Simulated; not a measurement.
# LuB2, a composed functional: a self-consistent calculation at fixed positions

Program: an electronic-structure code (development build), plane waves with its own PAW datasets. The cell is a known structure type with other elements put in, at an estimated volume. It was generated, and needn't be a real material.

## Input

Lengths are in Å, energies in eV and positions fractional. Keys for the starting density, mixing and convergence are left out.

```yaml
crystal:
  lattice:
    - [1.638159, 2.837374, 0.0]
    - [-1.638159, 2.837374, 0.0]
    - [0.0, 0.0, 3.661155]
  atoms:
    - { symbol: Lu, position: [0.0, 0.0, 0.0] }
    - { symbol: B, position: [0.3333, 0.3334, 0.5] }
    - { symbol: B, position: [0.6666, 0.6667, 0.5] }
kpoints:
  mp_grid: { grid: [4, 4, 3], shift: [0, 0, 0] }
magnetization:
  spin_polarized: false
scf:
  occupations: { method: fermi_dirac }
hamiltonian:
  pseudopotentials: { kind: paw }
  xc: { preset: r2scan0, exx: 0.387 }
basis:
  ecutwfc: 500
```

## Result

The hybrid ran on the mesh above. Its free energy and density were then corrected to a 6×6×5 mesh, by adding the change that an r2SCAN run showed between the two meshes.

- Free energy: -15051.7644 eV per cell, -5017.2548 eV per atom (its zero depends on the PAW datasets)
- Valence electrons: 31
- k-points at the start of the run: 14
- Spin: not polarised

Electrons near each atom are the smooth valence density's integral over a sphere (radii in Å: Lu 1.40, B 1.15). The spheres may overlap, only waves up to 11 Å⁻¹ are summed, and the values aren't ionic charges.

| Atom | Electrons |
|---|---|
| Lu 1 | 23.17 |
| B 2 | 3.01 |
| B 3 | 3.01 |

Long-wave Fourier components of the smooth valence density, as its integral over the cell times exp(-iG·r), in electrons:

| h k l | d, Å | Re | Im |
|---|---|---|---|
| 0 0 1 | 3.661 | 15.5 | 0.00 |
| 1 0 0 | 2.837 | 15.3 | 0.00 |
| 0 1 0 | 2.837 | 15.3 | 0.00 |
| 1 1 0 | 2.837 | 15.3 | 0.00 |
| 0 1 1 | 2.243 | 14.8 | 0.00 |
| 0 1 -1 | 2.243 | 14.8 | 0.00 |
| 1 0 1 | 2.243 | 14.8 | 0.00 |
| 1 0 -1 | 2.243 | 14.8 | 0.00 |
| 1 1 1 | 2.243 | 14.7 | 0.00 |
| 1 1 -1 | 2.243 | 14.7 | 0.00 |
| 0 0 2 | 1.831 | 11.9 | 0.00 |
| 1 -1 0 | 1.638 | 10.0 | 0.00 |
| 1 2 0 | 1.638 | 10.0 | 0.00 |
| 2 1 0 | 1.638 | 10.0 | 0.00 |

This state isn't known to be the ground state.
